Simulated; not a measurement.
# NaBa2ReO5, r2SCAN: a self-consistent calculation at fixed positions

Program: an electronic-structure code (development build), plane waves with its own PAW datasets. The cell is a crystal's, with a point defect. It was generated, and needn't be a real material.

## Input

Lengths are in Å, energies in eV and positions fractional. Keys for the starting density, mixing and convergence are left out.

```yaml
crystal:
  lattice:
    - [0.070144, 4.18281, 4.229335]
    - [4.062072, 0.139834, 4.159646]
    - [4.154963, 4.206012, 0.046942]
  atoms:
    - { symbol: Na, position: [0.501485, 0.500995, 0.520703] }
    - { symbol: Ba, position: [0.248662, 0.280504, 0.223057] }
    - { symbol: Ba, position: [0.750681, 0.767728, 0.727961] }
    - { symbol: Re, position: [0.969185, 0.995869, 0.013924] }
    - { symbol: O, position: [0.788824, 0.230187, 0.236664] }
    - { symbol: O, position: [0.193266, 0.808847, 0.216891] }
    - { symbol: O, position: [0.230518, 0.789709, 0.749067] }
    - { symbol: O, position: [0.786668, 0.200932, 0.799616] }
    - { symbol: O, position: [0.750678, 0.739567, 0.2561] }
kpoints:
  mp_grid: { grid: [4, 4, 4], shift: [0.0, 0.5, 0.0] }
magnetization:
  spin_polarized: false
scf:
  occupations: { method: fermi_dirac }
  lower_state_search: "off"
hamiltonian:
  pseudopotentials: { kind: paw }
  xc: r2scan
total_charge: 1
basis:
  ecutwfc: 500
```

## Result

- Free energy: -27157.4617 eV per cell, -3017.4957 eV per atom (its zero depends on the PAW datasets)
- Energy extrapolated to zero smearing: -27157.3911 eV per cell
- Valence electrons: 73
- k-points at the start of the run: 32
- Spin: not polarised

Electrons near each atom are the smooth valence density's integral over a sphere (radii in Å: Na 1.40, Ba 1.40, Re 1.40, O 0.95). The spheres may overlap, only waves up to 11 Å⁻¹ are summed, and the values aren't ionic charges.

| Atom | Electrons |
|---|---|
| Na 1 | 8.70 |
| Ba 2 | 7.32 |
| Ba 3 | 7.31 |
| Re 4 | 15.39 |
| O 5 | 5.71 |
| O 6 | 5.80 |
| O 7 | 5.70 |
| O 8 | 5.97 |
| O 9 | 5.65 |

Long-wave Fourier components of the smooth valence density, as its integral over the cell times exp(-iG·r), in electrons:

| h k l | d, Å | Re | Im |
|---|---|---|---|
| 1 1 1 | 4.859 | 6.41 | 8.07 |
| 0 0 1 | 4.787 | 6.69 | -5.72 |
| 1 0 0 | 4.748 | 8.44 | 7.73 |
| 0 1 0 | 4.643 | 8.11 | 5.79 |
| 1 1 0 | 4.170 | 22.7 | 2.37 |
| 1 0 1 | 4.121 | 13.9 | -2.11 |
| 0 1 1 | 4.071 | 12.2 | -2.18 |
| 2 1 1 | 2.973 | 17.3 | -0.16 |
| 1 1 2 | 2.956 | 8.40 | 0.39 |
| 1 0 -1 | 2.922 | 16.2 | 3.70 |
| 1 2 1 | 2.904 | 16.3 | -0.38 |
| 0 1 -1 | 2.890 | 17.3 | -1.82 |
| 1 -1 0 | 2.840 | 9.20 | 1.18 |
| 2 1 2 | 2.531 | -5.75 | 7.34 |

This state isn't known to be the ground state.
